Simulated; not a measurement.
# Ir4Lu4Si4, a composed functional: a self-consistent calculation at fixed positions

Program: an electronic-structure code (development build), plane waves with its own PAW datasets. The cell is a slab in vacuum. It was generated, and needn't be a real material.

## Input

Lengths are in Å, energies in eV and positions fractional. Keys for the starting density, mixing and convergence are left out.

```yaml
crystal:
  lattice:
    - [7.68285, 0.0, 0.0]
    - [-0.000448, -4.273738, 0.0]
    - [0.0, 0.0, 17.553451]
  atoms:
    - { symbol: Ir, position: [0.435019, 0.250397, 0.301345] }
    - { symbol: Ir, position: [0.924886, 0.794431, 0.212679] }
    - { symbol: Ir, position: [0.054811, 0.284741, 0.095683] }
    - { symbol: Ir, position: [0.531117, 0.742615, 0.039597] }
    - { symbol: Lu, position: [0.637996, 0.235404, 0.160018] }
    - { symbol: Lu, position: [0.179227, 0.799191, 0.354016] }
    - { symbol: Lu, position: [0.796763, 0.268419, 0.35497] }
    - { symbol: Lu, position: [0.308637, 0.753721, 0.167576] }
    - { symbol: Si, position: [0.110812, 0.297771, 0.253658] }
    - { symbol: Si, position: [0.597033, 0.73589, 0.272122] }
    - { symbol: Si, position: [0.367396, 0.228426, 0.044594] }
    - { symbol: Si, position: [0.878226, 0.807709, 0.087051] }
kpoints:
  mp_grid: { grid: [3, 4, 1], shift: [0.5, 0.5, 0.0] }
magnetization:
  spin_polarized: false
scf:
  occupations: { method: fermi_dirac }
  lower_state_search: "off"
hamiltonian:
  pseudopotentials: { kind: paw }
  xc: { exchange: { slater: 0.69, rpw86: 0.31 }, correlation: lda }
basis:
  ecutwfc: 420
```

## Result

- Free energy: -108159.0658 eV per cell, -9013.2555 eV per atom (its zero depends on the PAW datasets)
- Energy extrapolated to zero smearing: -108158.9019 eV per cell
- Valence electrons: 184
- k-points at the start of the run: 6
- Spin: not polarised

Electrons near each atom are the smooth valence density's integral over a sphere (radii in Å: Ir 1.40, Lu 1.40, Si 1.40). The spheres may overlap, only waves up to 11 Å⁻¹ are summed, and the values aren't ionic charges.

| Atom | Electrons |
|---|---|
| Ir 1 | 15.98 |
| Ir 2 | 16.02 |
| Ir 3 | 15.83 |
| Ir 4 | 15.86 |
| Lu 5 | 22.93 |
| Lu 6 | 22.84 |
| Lu 7 | 22.77 |
| Lu 8 | 22.95 |
| Si 9 | 3.41 |
| Si 10 | 3.46 |
| Si 11 | 3.35 |
| Si 12 | 3.58 |

Long-wave Fourier components of the smooth valence density, as its integral over the cell times exp(-iG·r), in electrons:

| h k l | d, Å | Re | Im |
|---|---|---|---|
| 0 0 1 | 17.553 | 30.4 | -138 |
| 0 0 2 | 8.777 | -43.8 | -19.8 |
| 1 0 0 | 7.683 | -7.77 | -4.47 |
| 1 0 1 | 7.038 | -20.7 | 1.36 |
| 1 0 -1 | 7.038 | -13.0 | -2.35 |
| 0 0 3 | 5.851 | 9.88 | -23.5 |
| 1 0 2 | 5.781 | -3.18 | 15.9 |
| 1 0 -2 | 5.781 | -2.85 | -11.8 |
| 1 0 3 | 4.655 | 1.69 | -7.50 |
| 1 0 -3 | 4.655 | 3.01 | 4.05 |
| 0 0 4 | 4.388 | -45.8 | -13.8 |
| 0 1 0 | 4.274 | 6.52 | -0.99 |
| 0 1 1 | 4.152 | -5.68 | 1.94 |
| 0 1 -1 | 4.152 | 1.43 | 14.6 |

This state isn't known to be the ground state.
